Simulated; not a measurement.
# Lu2ClO4H4, revPBE: a self-consistent calculation at fixed positions

Program: an electronic-structure code (development build), plane waves with its own PAW datasets. The cell is a crystal's, with a point defect. It was generated, and needn't be a real material.

## Input

Lengths are in Å, energies in eV and positions fractional. Keys for the starting density, mixing and convergence are left out.

```yaml
crystal:
  lattice:
    - [5.837044, -0.080625, 0.098862]
    - [-0.045806, 3.599311, 0.05547]
    - [-1.490554, 0.121938, 6.639357]
  atoms:
    - { symbol: Lu, position: [0.300623, 0.228862, 0.127211] }
    - { symbol: Lu, position: [0.723126, 0.74923, 0.894192] }
    - { symbol: Cl, position: [0.76614, 0.226521, 0.576138] }
    - { symbol: O, position: [0.117743, 0.737561, 0.92617] }
    - { symbol: O, position: [0.913969, 0.276488, 0.089081] }
    - { symbol: H, position: [0.13839, 0.758018, 0.771158] }
    - { symbol: H, position: [0.874469, 0.27935, 0.227489] }
    - { symbol: O, position: [0.547492, 0.769706, 0.160515] }
    - { symbol: O, position: [0.434422, 0.259245, 0.82982] }
    - { symbol: H, position: [0.636445, 0.766774, 0.294953] }
    - { symbol: H, position: [0.357392, 0.223263, 0.700955] }
kpoints:
  mp_grid: { grid: [3, 5, 3], shift: [0.5, 0.0, 0.5] }
magnetization:
  spin_polarized: false
scf:
  occupations: { method: fermi_dirac, width: 0.129 }
  lower_state_search: "off"
hamiltonian:
  pseudopotentials: { kind: paw }
  xc: revpbe
basis:
  ecutwfc: 420
```

## Result

- Free energy: -32912.3123 eV per cell, -2992.0284 eV per atom (its zero depends on the PAW datasets)
- Energy extrapolated to zero smearing: -32912.2690 eV per cell
- Valence electrons: 85
- k-points at the start of the run: 23
- Spin: not polarised

Electrons near each atom are the smooth valence density's integral over a sphere (radii in Å: Lu 1.40, Cl 1.28, O 0.95, H 0.66). The spheres may overlap, only waves up to 11 Å⁻¹ are summed, and the values aren't ionic charges.

| Atom | Electrons |
|---|---|
| Lu 1 | 22.91 |
| Lu 2 | 22.85 |
| Cl 3 | 6.25 |
| O 4 | 5.80 |
| O 5 | 5.87 |
| H 6 | 0.80 |
| H 7 | 0.94 |
| O 8 | 5.94 |
| O 9 | 5.93 |
| H 10 | 1.08 |
| H 11 | 1.21 |

Long-wave Fourier components of the smooth valence density, as its integral over the cell times exp(-iG·r), in electrons:

| h k l | d, Å | Re | Im |
|---|---|---|---|
| 0 0 1 | 6.661 | 43.5 | 0.30 |
| 1 0 0 | 5.716 | -11.4 | 4.89 |
| 1 0 -1 | 4.849 | 16.0 | -5.53 |
| 1 0 1 | 3.961 | -24.3 | -1.07 |
| 0 1 0 | 3.597 | 2.26 | -4.15 |
| 0 0 2 | 3.331 | 4.65 | -4.56 |
| 0 1 1 | 3.207 | -18.1 | 3.78 |
| 1 0 -2 | 3.170 | 30.8 | 4.46 |
| 0 1 -1 | 3.125 | 18.3 | 7.24 |
| 1 -1 0 | 3.071 | 25.7 | -3.12 |
| 1 1 0 | 3.018 | -29.5 | -0.26 |
| 1 -1 -1 | 2.945 | 18.2 | -2.27 |
| 2 0 0 | 2.858 | -23.6 | 5.32 |
| 2 0 -1 | 2.843 | -22.7 | 4.65 |

This state isn't known to be the ground state.
